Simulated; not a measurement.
# In8Eu2, PBE +U: a self-consistent calculation at fixed positions

Program: an electronic-structure code (development build), plane waves with its own PAW datasets. The cell is strained, with displaced atoms. It was generated, and needn't be a real material.

## Input

Lengths are in Å, energies in eV and positions fractional. Keys for the starting density, mixing and convergence are left out.

```yaml
crystal:
  lattice:
    - [0.183307, 4.931715, 0.087196]
    - [5.725802, -2.251454, 0.010551]
    - [-1.807668, 2.245426, -8.79744]
  atoms:
    - { symbol: In, position: [0.157861, 0.976954, 0.647282] }
    - { symbol: In, position: [0.844829, 0.034421, 0.352727] }
    - { symbol: In, position: [0.431331, 0.270728, 0.425086] }
    - { symbol: In, position: [0.581146, 0.724456, 0.572995] }
    - { symbol: In, position: [0.450019, 0.78011, 0.894056] }
    - { symbol: In, position: [0.548421, 0.230388, 0.110102] }
    - { symbol: Eu, position: [0.146771, 0.608321, 0.289228] }
    - { symbol: Eu, position: [0.824569, 0.372011, 0.708235] }
    - { symbol: In, position: [0.151958, 0.255724, 0.946519] }
    - { symbol: In, position: [0.834767, 0.735048, 0.04935] }
kpoints:
  mp_grid: { grid: [4, 3, 2], shift: [0.0, 0.0, 0.5] }
magnetization:
  spin_polarized: true
scf:
  occupations: { method: fermi_dirac }
hamiltonian:
  pseudopotentials: { kind: paw }
  xc: pbe
  hubbard:
    projectors: all-electron-ortho-atomic
    sites: [{ species: Eu, l: f, u_eff: 6.63 }]
basis:
  ecutwfc: 420
```

## Result

- Free energy: -62317.2366 eV per cell, -6231.7237 eV per atom (its zero depends on the PAW datasets)
- Energy extrapolated to zero smearing: -62317.1836 eV per cell
- Valence electrons: 138
- k-points at the start of the run: 12
- Spin: collinear
- Total spin moment of the cell: about 14.2 μB

Electrons near each atom are the smooth valence density's integral over a sphere (radii in Å: In 1.40, Eu 1.40). The spheres may overlap, only waves up to 11 Å⁻¹ are summed, and the values aren't ionic charges. The spin moments are the program's own, from other spheres that don't overlap.

| Atom | Electrons | Spin moment, μB |
|---|---|---|
| In 1 | 11.57 | -0.01 |
| In 2 | 11.57 | -0.01 |
| In 3 | 11.68 | -0.01 |
| In 4 | 11.64 | -0.01 |
| In 5 | 11.55 | -0.01 |
| In 6 | 11.56 | -0.01 |
| Eu 7 | 14.89 | 6.96 |
| Eu 8 | 14.89 | 6.95 |
| In 9 | 11.54 | -0.01 |
| In 10 | 11.54 | -0.01 |

Long-wave Fourier components of the smooth valence density, as its integral over the cell times exp(-iG·r), in electrons:

| h k l | d, Å | Re | Im |
|---|---|---|---|
| 0 0 1 | 8.819 | -2.33 | -0.14 |
| 0 1 0 | 5.667 | -0.49 | -2.25 |
| 0 1 -1 | 5.322 | -2.44 | -0.69 |
| 1 0 0 | 4.611 | -1.34 | 2.22 |
| 0 0 2 | 4.410 | 4.12 | 0.08 |
| 0 1 1 | 4.357 | -4.23 | 2.53 |
| 1 0 1 | 4.346 | -1.24 | -1.89 |
| 1 -1 1 | 4.333 | -1.62 | 1.40 |
| 1 -1 0 | 4.225 | 1.75 | -1.20 |
| 0 1 -2 | 3.916 | 5.06 | 1.14 |
| 1 0 -1 | 3.868 | 3.63 | 0.48 |
| 1 -1 2 | 3.623 | 4.03 | -0.51 |
| 1 -1 -1 | 3.440 | 0.35 | -0.12 |
| 1 0 2 | 3.439 | -2.66 | 1.14 |

This state isn't known to be the ground state.
